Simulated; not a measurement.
# Sr2Ag2Rb2, r2SCAN: a self-consistent calculation at fixed positions

Program: an electronic-structure code (development build), plane waves with its own PAW datasets. The cell is a known structure type with other elements put in, at an estimated volume. It was generated, and needn't be a real material.

## Input

Lengths are in Å, energies in eV and positions fractional. Keys for the starting density, mixing and convergence are left out.

```yaml
crystal:
  lattice:
    - [5.135631, 0.0, 0.0]
    - [-2.567816, 4.447587, 0.0]
    - [0.0, 0.0, 8.931532]
  atoms:
    - { symbol: Sr, position: [0.0, 0.0, 0.0] }
    - { symbol: Sr, position: [0.0, 0.0, 0.5] }
    - { symbol: Ag, position: [0.3333, 0.6667, 0.25] }
    - { symbol: Ag, position: [0.6666, 0.3333, 0.75] }
    - { symbol: Rb, position: [0.3333, 0.6667, 0.75] }
    - { symbol: Rb, position: [0.6666, 0.3333, 0.25] }
kpoints:
  mp_grid: { grid: [4, 4, 2], shift: [0.0, 0.0, 0.0] }
magnetization:
  spin_polarized: false
scf:
  occupations: { method: fermi_dirac, width: 0.1208 }
  lower_state_search: "off"
hamiltonian:
  pseudopotentials: { kind: paw }
  xc: r2scan
basis:
  ecutwfc: 500
```

## Result

- Free energy: -28871.8775 eV per cell, -4811.9796 eV per atom (its zero depends on the PAW datasets)
- Energy extrapolated to zero smearing: -28871.7770 eV per cell
- Valence electrons: 76
- k-points at the start of the run: 14
- Spin: not polarised

Electrons near each atom are the smooth valence density's integral over a sphere (radii in Å: Sr 1.40, Ag 1.40, Rb 1.40). The spheres may overlap, only waves up to 11 Å⁻¹ are summed, and the values aren't ionic charges.

| Atom | Electrons |
|---|---|
| Sr 1 | 7.97 |
| Sr 2 | 7.97 |
| Ag 3 | 18.07 |
| Ag 4 | 18.07 |
| Rb 5 | 7.58 |
| Rb 6 | 7.58 |

Long-wave Fourier components of the smooth valence density, as its integral over the cell times exp(-iG·r), in electrons:

| h k l | d, Å | Re | Im |
|---|---|---|---|
| 0 0 2 | 4.466 | -30.2 | 0.00 |
| 0 1 0 | 4.448 | -8.71 | 0.00 |
| 1 0 0 | 4.448 | -8.72 | -0.01 |
| 1 -1 0 | 4.448 | -8.72 | -0.01 |
| 0 1 1 | 3.981 | 16.4 | 0.00 |
| 0 1 -1 | 3.981 | -16.4 | 0.00 |
| 1 0 1 | 3.981 | -16.4 | -0.01 |
| 1 0 -1 | 3.981 | 16.4 | 0.01 |
| 1 -1 1 | 3.981 | 16.4 | 0.01 |
| 1 -1 -1 | 3.981 | -16.4 | -0.01 |
| 0 1 2 | 3.151 | 27.0 | 0.00 |
| 0 1 -2 | 3.151 | 27.0 | 0.00 |
| 1 0 2 | 3.151 | 27.0 | 0.01 |
| 1 0 -2 | 3.151 | 27.0 | 0.01 |

This state isn't known to be the ground state.
